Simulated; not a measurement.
# Nb2S2P, PBE with spin-orbit coupling: a self-consistent calculation at fixed positions

Program: an electronic-structure code (development build), plane waves with its own PAW datasets. The cell is a known structure type with other elements put in, at an estimated volume. It was generated, and needn't be a real material.

## Input

Lengths are in Å, energies in eV and positions fractional. Keys for the starting density, mixing and convergence are left out.

```yaml
crystal:
  lattice:
    - [3.45715305, 0.0, 0.0]
    - [-1.72857653, 2.99398527, 0.0]
    - [0.0, 0.0, 9.03893724]
  atoms:
    - { symbol: Nb, position: [0.3333, 0.6667, 0.141], spin: 1, spin_axis: [0.0, 0.0, 1.0] }
    - { symbol: Nb, position: [0.6667, 0.3333, 0.859], spin: 1, spin_axis: [0.0, 0.0, 1.0] }
    - { symbol: S, position: [0.3333, 0.6667, 0.667] }
    - { symbol: S, position: [0.6667, 0.3333, 0.333] }
    - { symbol: P, position: [0.0, 0.0, 0.0] }
kpoints:
  mp_grid: { grid: [6, 6, 2], shift: [0.0, 0.0, 0.5] }
magnetization:
  noncollinear: true
  spin_orbit: true
scf:
  occupations: { method: fermi_dirac }
hamiltonian:
  pseudopotentials: { kind: paw_fr }
  xc: pbe
basis:
  ecutwfc: 420
```

## Result

- Free energy: -11670.1524 eV per cell, -2334.0305 eV per atom (its zero depends on the PAW datasets)
- Energy extrapolated to zero smearing: -11670.1121 eV per cell
- Valence electrons: 43
- k-points at the start of the run: 21
- Spin: spinor wavefunctions, with every site's spin moment under 0.01 μB

Electrons near each atom are the smooth valence density's integral over a sphere (radii in Å: Nb 1.40, S 1.32, P 1.39). The spheres may overlap, only waves up to 11 Å⁻¹ are summed, and the values aren't ionic charges.

| Atom | Electrons |
|---|---|
| Nb 1 | 11.56 |
| Nb 2 | 11.56 |
| S 3 | 5.21 |
| S 4 | 5.21 |
| P 5 | 5.70 |

Long-wave Fourier components of the smooth valence density, as its integral over the cell times exp(-iG·r), in electrons:

| h k l | d, Å | Re | Im |
|---|---|---|---|
| 0 0 1 | 9.039 | 14.0 | 0.00 |
| 0 0 2 | 4.519 | -4.67 | 0.00 |
| 0 0 3 | 3.013 | -4.81 | 0.00 |
| 0 1 0 | 2.994 | -7.50 | 0.00 |
| 1 0 0 | 2.994 | -7.50 | 0.00 |
| 1 -1 0 | 2.994 | -7.51 | 0.00 |
| 0 1 1 | 2.842 | 3.68 | 0.00 |
| 0 1 -1 | 2.842 | -6.19 | 0.00 |
| 1 0 1 | 2.842 | -6.19 | 0.00 |
| 1 0 -1 | 2.842 | 3.68 | 0.00 |
| 1 -1 1 | 2.842 | 3.67 | 0.00 |
| 1 -1 -1 | 2.842 | -6.19 | 0.00 |
| 0 1 2 | 2.496 | 14.7 | 0.00 |
| 0 1 -2 | 2.496 | -8.60 | 0.00 |

This state isn't known to be the ground state.
